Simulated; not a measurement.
# CoHf, r2SCAN: a self-consistent calculation at fixed positions

Program: an electronic-structure code (development build), plane waves with its own PAW datasets. The cell is a known structure type with other elements put in, then strained and with its atoms displaced. It was generated, and needn't be a real material.

## Input

Lengths are in Å, energies in eV and positions fractional. Keys for the starting density, mixing and convergence are left out.

```yaml
crystal:
  lattice:
    - [3.099858, 0.015326, -0.001293]
    - [0.015326, 3.091828, 0.007433]
    - [-0.001293, 0.007433, 3.10715]
  atoms:
    - { symbol: Co, position: [0.496893, 0.514167, 0.485604] }
    - { symbol: Hf, position: [0.028981, 0.979572, 0.994474] }
kpoints:
  mp_grid: { grid: [6, 6, 6], shift: [0.5, 0.0, 0.0] }
magnetization:
  spin_polarized: false
scf:
  occupations: { method: fermi_dirac, width: 0.0132 }
  lower_state_search: "off"
hamiltonian:
  pseudopotentials: { kind: paw }
  xc: r2scan
basis:
  ecutwfc: 500
```

## Result

- Free energy: -20865.0132 eV per cell, -10432.5066 eV per atom (its zero depends on the PAW datasets)
- Energy extrapolated to zero smearing: -20865.0122 eV per cell
- Valence electrons: 43
- k-points at the start of the run: 108
- Spin: not polarised

Electrons near each atom are the smooth valence density's integral over a sphere (radii in Å: Co 1.39, Hf 1.40). The spheres may overlap, only waves up to 11 Å⁻¹ are summed, and the values aren't ionic charges.

| Atom | Electrons |
|---|---|
| Co 1 | 17.08 |
| Hf 2 | 24.15 |

Long-wave Fourier components of the smooth valence density, as its integral over the cell times exp(-iG·r), in electrons:

| h k l | d, Å | Re | Im |
|---|---|---|---|
| 0 0 1 | 3.107 | 4.93 | -0.56 |
| 1 0 0 | 3.100 | 4.59 | -3.49 |
| 0 1 0 | 3.092 | 4.78 | 3.44 |
| 1 1 0 | 2.200 | 23.7 | -1.44 |
| 0 1 1 | 2.197 | 23.6 | 2.19 |
| 1 0 -1 | 2.195 | 23.4 | -3.62 |
| 1 0 1 | 2.193 | 23.5 | -0.83 |
| 0 1 -1 | 2.186 | 23.4 | -0.59 |
| 1 -1 0 | 2.178 | 22.9 | -2.94 |
| 1 1 1 | 1.798 | 2.04 | -0.38 |
| 1 1 -1 | 1.793 | 2.09 | 0.43 |
| 1 -1 -1 | 1.787 | 1.39 | -3.72 |
| 1 -1 1 | 1.780 | 1.76 | -4.52 |
| 0 0 2 | 1.554 | 15.6 | 1.91 |

This state isn't known to be the ground state.
